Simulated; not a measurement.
# Ni4S8, a composed functional +U: a self-consistent calculation at fixed positions

Program: an electronic-structure code (development build), plane waves with its own PAW datasets. The cell is a known structure type with other elements put in, at an estimated volume. It was generated, and needn't be a real material.

## Input

Lengths are in Å, energies in eV and positions fractional. Keys for the starting density, mixing and convergence are left out.

```yaml
crystal:
  lattice:
    - [5.506751, 0.0, 0.0]
    - [0.0, 5.506751, 0.0]
    - [0.0, 0.0, 5.506751]
  atoms:
    - { symbol: Ni, position: [0.0, 0.0, 0.0] }
    - { symbol: Ni, position: [0.5, 0.0, 0.5] }
    - { symbol: Ni, position: [0.5, 0.5, 0.0] }
    - { symbol: Ni, position: [0.0, 0.5, 0.5] }
    - { symbol: S, position: [0.384, 0.384, 0.384] }
    - { symbol: S, position: [0.116, 0.616, 0.884] }
    - { symbol: S, position: [0.884, 0.116, 0.616] }
    - { symbol: S, position: [0.616, 0.884, 0.116] }
    - { symbol: S, position: [0.616, 0.616, 0.616] }
    - { symbol: S, position: [0.884, 0.384, 0.116] }
    - { symbol: S, position: [0.116, 0.884, 0.384] }
    - { symbol: S, position: [0.384, 0.116, 0.884] }
kpoints:
  mp_grid: { grid: [3, 3, 3], shift: [0.0, 0.0, 0.0] }
magnetization:
  spin_polarized: false
scf:
  occupations: { method: fermi_dirac }
  lower_state_search: "off"
hamiltonian:
  pseudopotentials: { kind: paw }
  xc: { exchange: r2scan, correlation: pbesol }
  hubbard:
    projectors: all-electron-ortho-atomic
    sites: [{ species: Ni, l: d, u_eff: 2.76 }]
basis:
  ecutwfc: 500
```

## Result

- Free energy: -30665.3326 eV per cell, -2555.4444 eV per atom (its zero depends on the PAW datasets)
- Energy extrapolated to zero smearing: -30665.1894 eV per cell
- Valence electrons: 120
- k-points at the start of the run: 4
- Spin: not polarised

Electrons near each atom are the smooth valence density's integral over a sphere (radii in Å: Ni 1.38, S 1.32). The spheres may overlap, only waves up to 11 Å⁻¹ are summed, and the values aren't ionic charges.

| Atom | Electrons |
|---|---|
| Ni 1 | 18.15 |
| Ni 2 | 18.15 |
| Ni 3 | 18.15 |
| Ni 4 | 18.15 |
| S 5 | 5.49 |
| S 6 | 5.49 |
| S 7 | 5.49 |
| S 8 | 5.49 |
| S 9 | 5.49 |
| S 10 | 5.49 |
| S 11 | 5.49 |
| S 12 | 5.49 |

Eigenvalues of the Hubbard occupation matrices (for one spin):

- Ni 1 3d: 0.75 0.75 0.96 0.96 0.96
- Ni 2 3d: 0.75 0.75 0.96 0.96 0.96
- Ni 3 3d: 0.75 0.75 0.96 0.96 0.96
- Ni 4 3d: 0.75 0.75 0.96 0.96 0.96

Long-wave Fourier components of the smooth valence density, as its integral over the cell times exp(-iG·r), in electrons:

| h k l | d, Å | Re | Im |
|---|---|---|---|
| 1 1 1 | 3.179 | 46.9 | 0.00 |
| 1 1 -1 | 3.179 | 46.9 | 0.00 |
| 1 -1 1 | 3.179 | 46.9 | 0.00 |
| 1 -1 -1 | 3.179 | 46.9 | 0.00 |
| 0 0 2 | 2.753 | 54.3 | 0.00 |
| 0 2 0 | 2.753 | 54.3 | 0.00 |
| 2 0 0 | 2.753 | 54.3 | 0.00 |
| 0 2 1 | 2.463 | 8.95 | 0.00 |
| 0 2 -1 | 2.463 | -8.95 | 0.00 |
| 1 0 2 | 2.463 | 8.95 | 0.00 |
| 1 0 -2 | 2.463 | -8.95 | 0.00 |
| 2 1 0 | 2.463 | 8.95 | 0.00 |
| 2 -1 0 | 2.463 | -8.95 | 0.00 |
| 1 2 1 | 2.248 | -5.17 | 0.00 |

This state isn't known to be the ground state.
